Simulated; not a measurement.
# Cs2Nd2Zn2S6, PBE: a self-consistent calculation at fixed positions

Program: an electronic-structure code (development build), plane waves with its own PAW datasets. The cell is a known structure type with other elements put in, then strained and with its atoms displaced. It was generated, and needn't be a real material.

## Input

Lengths are in Å, energies in eV and positions fractional. Keys for the starting density, mixing and convergence are left out.

```yaml
crystal:
  lattice:
    - [4.180851, -0.007199, 0.013756]
    - [2.103844, -7.825645, -0.009166]
    - [-0.036514, -0.022848, -11.057238]
  atoms:
    - { symbol: Cs, position: [0.731098, 0.500598, 0.745559] }
    - { symbol: Cs, position: [0.275693, 0.488448, 0.260822] }
    - { symbol: Nd, position: [0.999489, 0.00817, 0.009868] }
    - { symbol: Nd, position: [0.992353, 0.007392, 0.489606] }
    - { symbol: Zn, position: [0.496581, 0.074688, 0.748683] }
    - { symbol: Zn, position: [0.53924, 0.895763, 0.247951] }
    - { symbol: S, position: [0.358413, 0.246524, 0.946489] }
    - { symbol: S, position: [0.606662, 0.743651, 0.437085] }
    - { symbol: S, position: [0.596524, 0.743621, 0.064488] }
    - { symbol: S, position: [0.384207, 0.255061, 0.568335] }
    - { symbol: S, position: [0.081409, 0.87329, 0.748666] }
    - { symbol: S, position: [0.928847, 0.1232, 0.263254] }
kpoints:
  mp_grid: { grid: [5, 3, 2], shift: [0.5, 0.0, 0.5] }
magnetization:
  spin_polarized: false
scf:
  occupations: { method: fermi_dirac }
  lower_state_search: "off"
hamiltonian:
  pseudopotentials: { kind: paw }
  xc: pbe
basis:
  ecutwfc: 420
```

## Result

- Free energy: -38067.2668 eV per cell, -3172.2722 eV per atom (its zero depends on the PAW datasets)
- Energy extrapolated to zero smearing: -38066.5921 eV per cell
- Valence electrons: 106
- k-points at the start of the run: 15
- Spin: not polarised

Electrons near each atom are the smooth valence density's integral over a sphere (radii in Å: Cs 1.40, Nd 1.40, Zn 1.40, S 1.32). The spheres may overlap, only waves up to 11 Å⁻¹ are summed, and the values aren't ionic charges.

| Atom | Electrons |
|---|---|
| Cs 1 | 6.69 |
| Cs 2 | 6.70 |
| Nd 3 | 11.40 |
| Nd 4 | 11.43 |
| Zn 5 | 11.06 |
| Zn 6 | 11.16 |
| S 7 | 5.26 |
| S 8 | 5.26 |
| S 9 | 5.26 |
| S 10 | 5.27 |
| S 11 | 5.23 |
| S 12 | 5.29 |

Long-wave Fourier components of the smooth valence density, as its integral over the cell times exp(-iG·r), in electrons:

| h k l | d, Å | Re | Im |
|---|---|---|---|
| 0 0 1 | 11.057 | -1.07 | -1.79 |
| 0 1 0 | 7.822 | 35.4 | 0.14 |
| 0 1 1 | 6.398 | 12.2 | -0.16 |
| 0 1 -1 | 6.373 | -11.0 | 0.50 |
| 0 0 2 | 5.529 | -8.06 | 0.13 |
| 0 1 2 | 4.524 | 6.56 | -2.52 |
| 0 1 -2 | 4.506 | 6.21 | -2.37 |
| 1 1 0 | 4.043 | -1.54 | -1.27 |
| 1 0 0 | 4.035 | -7.46 | 1.36 |
| 0 2 0 | 3.911 | 18.9 | -0.09 |
| 1 1 -1 | 3.803 | 4.73 | -0.07 |
| 1 0 -1 | 3.800 | -0.96 | -0.13 |
| 1 1 1 | 3.790 | -6.42 | -2.21 |
| 1 0 1 | 3.782 | 0.79 | -1.81 |

This state isn't known to be the ground state.
